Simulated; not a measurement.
# Se4CrTa2, RPBE: a self-consistent calculation at fixed positions

Program: an electronic-structure code (development build), plane waves with its own PAW datasets. The cell is a known structure type with other elements put in, at an estimated volume. It was generated, and needn't be a real material.

## Input

Lengths are in Å, energies in eV and positions fractional. Keys for the starting density, mixing and convergence are left out.

```yaml
crystal:
  lattice:
    - [0.0, 3.52523, 0.0]
    - [4.024728, -1.762615, 5.564558]
    - [3.079407, 0.0, -5.564558]
  atoms:
    - { symbol: Se, position: [0.6353, 0.2706, 0.9746] }
    - { symbol: Se, position: [0.3647, 0.7294, 0.0254] }
    - { symbol: Cr, position: [0.0, 0.0, 0.0] }
    - { symbol: Se, position: [0.899, 0.798, 0.554] }
    - { symbol: Se, position: [0.101, 0.202, 0.446] }
    - { symbol: Ta, position: [0.2575, 0.515, 0.32] }
    - { symbol: Ta, position: [0.7425, 0.485, 0.68] }
kpoints:
  mp_grid: { grid: [5, 3, 3], shift: [0.5, 0.0, 0.0] }
magnetization:
  spin_polarized: false
scf:
  occupations: { method: fermi_dirac }
  lower_state_search: "off"
hamiltonian:
  pseudopotentials: { kind: paw }
  xc: rpbe
basis:
  ecutwfc: 420
```

## Result

- Free energy: -45175.8089 eV per cell, -6453.6870 eV per atom (its zero depends on the PAW datasets)
- Energy extrapolated to zero smearing: -45175.6969 eV per cell
- Valence electrons: 104
- k-points at the start of the run: 23
- Spin: not polarised

Electrons near each atom are the smooth valence density's integral over a sphere (radii in Å: Se 1.40, Cr 1.40, Ta 1.40). The spheres may overlap, only waves up to 11 Å⁻¹ are summed, and the values aren't ionic charges.

| Atom | Electrons |
|---|---|
| Se 1 | 15.13 |
| Se 2 | 15.13 |
| Cr 3 | 13.24 |
| Se 4 | 15.27 |
| Se 5 | 15.27 |
| Ta 6 | 11.20 |
| Ta 7 | 11.20 |

Long-wave Fourier components of the smooth valence density, as its integral over the cell times exp(-iG·r), in electrons:

| h k l | d, Å | Re | Im |
|---|---|---|---|
| 0 1 0 | 6.216 | -4.18 | 0.00 |
| 0 0 1 | 5.756 | 4.52 | 0.00 |
| 0 1 -1 | 5.565 | 12.4 | 0.00 |
| 0 1 1 | 3.539 | 4.73 | 0.00 |
| 0 2 -1 | 3.406 | 7.48 | 0.00 |
| 1 0 0 | 3.392 | 12.7 | 0.00 |
| 1 -1 0 | 3.392 | 12.7 | 0.00 |
| 0 1 -2 | 3.177 | 1.29 | 0.00 |
| 0 2 0 | 3.108 | -16.9 | 0.00 |
| 1 -1 1 | 3.083 | -2.24 | 0.00 |
| 1 0 -1 | 3.083 | -2.24 | 0.00 |
| 0 0 2 | 2.878 | 37.8 | 0.00 |
| 1 0 1 | 2.784 | -37.3 | 0.00 |
| 1 -1 -1 | 2.784 | -37.3 | 0.00 |

This state isn't known to be the ground state.
